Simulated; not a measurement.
# Ba3As4Bi4, r2SCAN: a self-consistent calculation at fixed positions

Program: an electronic-structure code (development build), plane waves with its own PAW datasets. The cell is a known structure type with other elements put in, then strained and with its atoms displaced. It was generated, and needn't be a real material.

## Input

Lengths are in Å, energies in eV and positions fractional. Keys for the starting density, mixing and convergence are left out.

```yaml
crystal:
  lattice:
    - [0.004579, 7.883637, 0.002768]
    - [5.157516, 0.003002, 0.009026]
    - [2.566038, 3.940302, -8.608431]
  atoms:
    - { symbol: Ba, position: [0.998877, 0.995314, 0.999709] }
    - { symbol: Ba, position: [0.624789, 0.141659, 0.747991] }
    - { symbol: Ba, position: [0.368398, 0.861162, 0.262564] }
    - { symbol: As, position: [0.66414, 0.493511, 0.999001] }
    - { symbol: As, position: [0.329782, 0.489909, 0.998603] }
    - { symbol: As, position: [0.217812, 0.227982, 0.572885] }
    - { symbol: As, position: [0.779994, 0.788595, 0.429913] }
    - { symbol: Bi, position: [0.626727, 0.316677, 0.358524] }
    - { symbol: Bi, position: [0.019168, 0.331602, 0.353354] }
    - { symbol: Bi, position: [0.378545, 0.680854, 0.636051] }
    - { symbol: Bi, position: [0.977387, 0.675182, 0.645026] }
kpoints:
  mp_grid: { grid: [3, 4, 2], shift: [0.0, 0.5, 0.5] }
magnetization:
  spin_polarized: false
scf:
  occupations: { method: methfessel_paxton, width: 0.0759 }
  lower_state_search: "off"
hamiltonian:
  pseudopotentials: { kind: paw }
  xc: r2scan
basis:
  ecutwfc: 500
```

## Result

- Free energy: -87000.6986 eV per cell, -7909.1544 eV per atom (its zero depends on the PAW datasets)
- Energy extrapolated to zero smearing: -87000.6991 eV per cell
- Valence electrons: 150
- k-points at the start of the run: 12
- Spin: not polarised

Electrons near each atom are the smooth valence density's integral over a sphere (radii in Å: Ba 1.40, As 1.40, Bi 1.40). The spheres may overlap, only waves up to 11 Å⁻¹ are summed, and the values aren't ionic charges.

| Atom | Electrons |
|---|---|
| Ba 1 | 7.29 |
| Ba 2 | 7.36 |
| Ba 3 | 7.37 |
| As 4 | 13.88 |
| As 5 | 13.88 |
| As 6 | 13.89 |
| As 7 | 13.90 |
| Bi 8 | 12.85 |
| Bi 9 | 12.85 |
| Bi 10 | 12.86 |
| Bi 11 | 12.85 |

Long-wave Fourier components of the smooth valence density, as its integral over the cell times exp(-iG·r), in electrons:

| h k l | d, Å | Re | Im |
|---|---|---|---|
| 0 0 1 | 8.614 | -23.8 | 0.09 |
| 1 0 0 | 7.171 | -4.11 | 0.18 |
| 1 0 1 | 7.167 | -2.25 | -0.46 |
| 0 1 0 | 4.946 | -26.9 | -1.31 |
| 0 1 1 | 4.936 | -22.8 | -2.22 |
| 1 0 -1 | 4.643 | -25.5 | 0.15 |
| 1 0 2 | 4.640 | -29.2 | -0.89 |
| 1 1 1 | 4.318 | 17.2 | 0.05 |
| 1 -1 0 | 4.314 | 16.0 | 0.49 |
| 0 0 2 | 4.307 | 24.7 | 0.68 |
| 2 0 1 | 3.942 | -5.03 | -0.43 |
| 1 1 0 | 3.865 | 2.86 | 1.93 |
| 1 -1 1 | 3.861 | 6.11 | -0.67 |
| 1 1 2 | 3.855 | 4.10 | 2.19 |

This state isn't known to be the ground state.
